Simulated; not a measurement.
# ReCO2Br2, r2SCAN with spin-orbit coupling: a self-consistent calculation at fixed positions

Program: an electronic-structure code (development build), plane waves with its own PAW datasets. The cell is a crystal's, with a point defect. It was generated, and needn't be a real material.

## Input

Lengths are in Å, energies in eV and positions fractional. Keys for the starting density, mixing and convergence are left out.

```yaml
crystal:
  lattice:
    - [3.759343, -0.016789, 0.012664]
    - [-0.014047, 3.103489, 0.00349]
    - [0.027407, 0.009028, 8.106108]
  atoms:
    - { symbol: Re, position: [0.256344, 0.249566, 0.107689], spin: 2, spin_axis: [0.99998, -0.00447, 0.00337] }
    - { symbol: C, position: [0.758825, 0.746608, 0.902776] }
    - { symbol: O, position: [0.24715, 0.740672, 0.96064] }
    - { symbol: O, position: [0.752823, 0.234309, 0.040795] }
    - { symbol: Br, position: [0.257992, 0.74206, 0.319595] }
    - { symbol: Br, position: [0.762308, 0.253, 0.677217] }
kpoints:
  mp_grid: { grid: [5, 6, 3], shift: [0.0, 0.0, 0.5] }
magnetization:
  noncollinear: true
  spin_orbit: true
scf:
  occupations: { method: gaussian, width: 0.1748 }
hamiltonian:
  pseudopotentials: { kind: paw_fr }
  xc: r2scan
basis:
  ecutwfc: 500
```

## Result

- Free energy: -17815.6136 eV per cell, -2969.2689 eV per atom (its zero depends on the PAW datasets)
- Energy extrapolated to zero smearing: -17815.5978 eV per cell
- Valence electrons: 45
- k-points at the start of the run: 90
- Spin: spinor wavefunctions
- Total spin moment of the cell: about (1.4, 0.0, 0.0) μB

Electrons near each atom are the smooth valence density's integral over a sphere (radii in Å: Re 1.40, C 1.06, O 0.95, Br 1.40). The spheres may overlap, only waves up to 11 Å⁻¹ are summed, and the values aren't ionic charges. The spin moments are the program's own, under a smooth weight round each atom that overlaps its neighbours', so an atom can show some of a neighbour's spin and they needn't add up to the total.

| Atom | Electrons | Spin moment (x, y, z), μB |
|---|---|---|
| Re 1 | 14.55 | 0.88, 0.00, 0.00 |
| C 2 | 3.17 | 0.06, 0.00, 0.00 |
| O 3 | 5.78 | 0.22, 0.00, 0.00 |
| O 4 | 5.80 | 0.16, 0.00, 0.00 |
| Br 5 | 6.52 | 0.12, 0.00, 0.00 |
| Br 6 | 6.03 | 0.01, 0.00, 0.00 |

Long-wave Fourier components of the smooth valence density, as its integral over the cell times exp(-iG·r), in electrons:

| h k l | d, Å | Re | Im |
|---|---|---|---|
| 0 0 1 | 8.106 | 19.3 | -6.43 |
| 0 0 2 | 4.053 | 6.54 | -7.94 |
| 1 0 0 | 3.759 | 0.01 | -7.37 |
| 1 0 1 | 3.419 | -11.1 | -4.63 |
| 1 0 -1 | 3.401 | 10.9 | -6.00 |
| 0 1 0 | 3.103 | -0.06 | -6.30 |
| 0 1 1 | 2.901 | -3.20 | -4.55 |
| 0 1 -1 | 2.896 | 3.63 | -4.27 |
| 1 0 2 | 2.765 | -1.35 | -0.69 |
| 1 0 -2 | 2.747 | 1.50 | -0.96 |
| 0 0 3 | 2.702 | 6.64 | -4.67 |
| 0 1 2 | 2.467 | -14.1 | -1.25 |
| 0 1 -2 | 2.461 | 14.5 | -0.45 |
| 1 -1 0 | 2.404 | -2.94 | 0.47 |

This state isn't known to be the ground state.
